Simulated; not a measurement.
# Cr3InN, PBE: a self-consistent calculation at fixed positions

Program: an electronic-structure code (development build), plane waves with its own PAW datasets. The cell is a known structure type with other elements put in, then strained and with its atoms displaced. It was generated, and needn't be a real material.

## Input

Lengths are in Å, energies in eV and positions fractional. Keys for the starting density, mixing and convergence are left out.

```yaml
crystal:
  lattice:
    - [4.023076, 0.016557, -0.031968]
    - [0.016557, 4.057313, -0.003365]
    - [-0.031968, -0.003365, 4.093314]
  atoms:
    - { symbol: Cr, position: [0.513551, 0.50161, 0.005989], spin: 3.0 }
    - { symbol: Cr, position: [0.01262, 0.514464, 0.526733], spin: 3.0 }
    - { symbol: Cr, position: [0.532309, 0.031077, 0.529487], spin: 3.0 }
    - { symbol: In, position: [0.009835, 0.01555, 0.001431] }
    - { symbol: "N", position: [0.473442, 0.499237, 0.516691] }
kpoints:
  mp_grid: { grid: [5, 5, 5], shift: [0.5, 0.0, 0.5] }
magnetization:
  spin_polarized: true
scf:
  occupations: { method: fermi_dirac }
hamiltonian:
  pseudopotentials: { kind: paw }
  xc: pbe
basis:
  ecutwfc: 420
```

## Result

- Free energy: -16115.1866 eV per cell, -3223.0373 eV per atom (its zero depends on the PAW datasets)
- Energy extrapolated to zero smearing: -16115.1070 eV per cell
- Valence electrons: 60
- k-points at the start of the run: 63
- Spin: collinear
- Total spin moment of the cell: about 1.6 μB

Electrons near each atom are the smooth valence density's integral over a sphere (radii in Å: Cr 1.40, In 1.40, N 1.02). The spheres may overlap, only waves up to 11 Å⁻¹ are summed, and the values aren't ionic charges. The spin moments are the program's own, from other spheres that don't overlap.

| Atom | Electrons | Spin moment, μB |
|---|---|---|
| Cr 1 | 13.57 | 1.71 |
| Cr 2 | 13.75 | 1.48 |
| Cr 3 | 13.65 | -1.85 |
| In 4 | 11.72 | -0.02 |
| N 5 | 5.10 | -0.03 |

Long-wave Fourier components of the smooth valence density, as its integral over the cell times exp(-iG·r), in electrons:

| h k l | d, Å | Re | Im |
|---|---|---|---|
| 0 0 1 | 4.093 | -5.26 | 3.85 |
| 0 1 0 | 4.057 | -5.84 | -2.00 |
| 1 0 0 | 4.023 | -5.33 | 1.06 |
| 1 0 -1 | 2.892 | 1.30 | -0.03 |
| 0 1 -1 | 2.884 | 1.30 | 0.28 |
| 0 1 1 | 2.879 | 1.68 | 0.41 |
| 1 1 0 | 2.868 | 2.04 | 3.68 |
| 1 0 1 | 2.847 | 0.99 | -0.41 |
| 1 -1 0 | 2.845 | 1.26 | 0.07 |
| 1 1 -1 | 2.363 | 26.4 | -3.76 |
| 1 -1 -1 | 2.347 | 26.2 | 2.01 |
| 1 1 1 | 2.335 | 24.4 | -9.00 |
| 1 -1 1 | 2.325 | 25.9 | -3.54 |
| 0 0 2 | 2.046 | 26.5 | -5.73 |

This state isn't known to be the ground state.
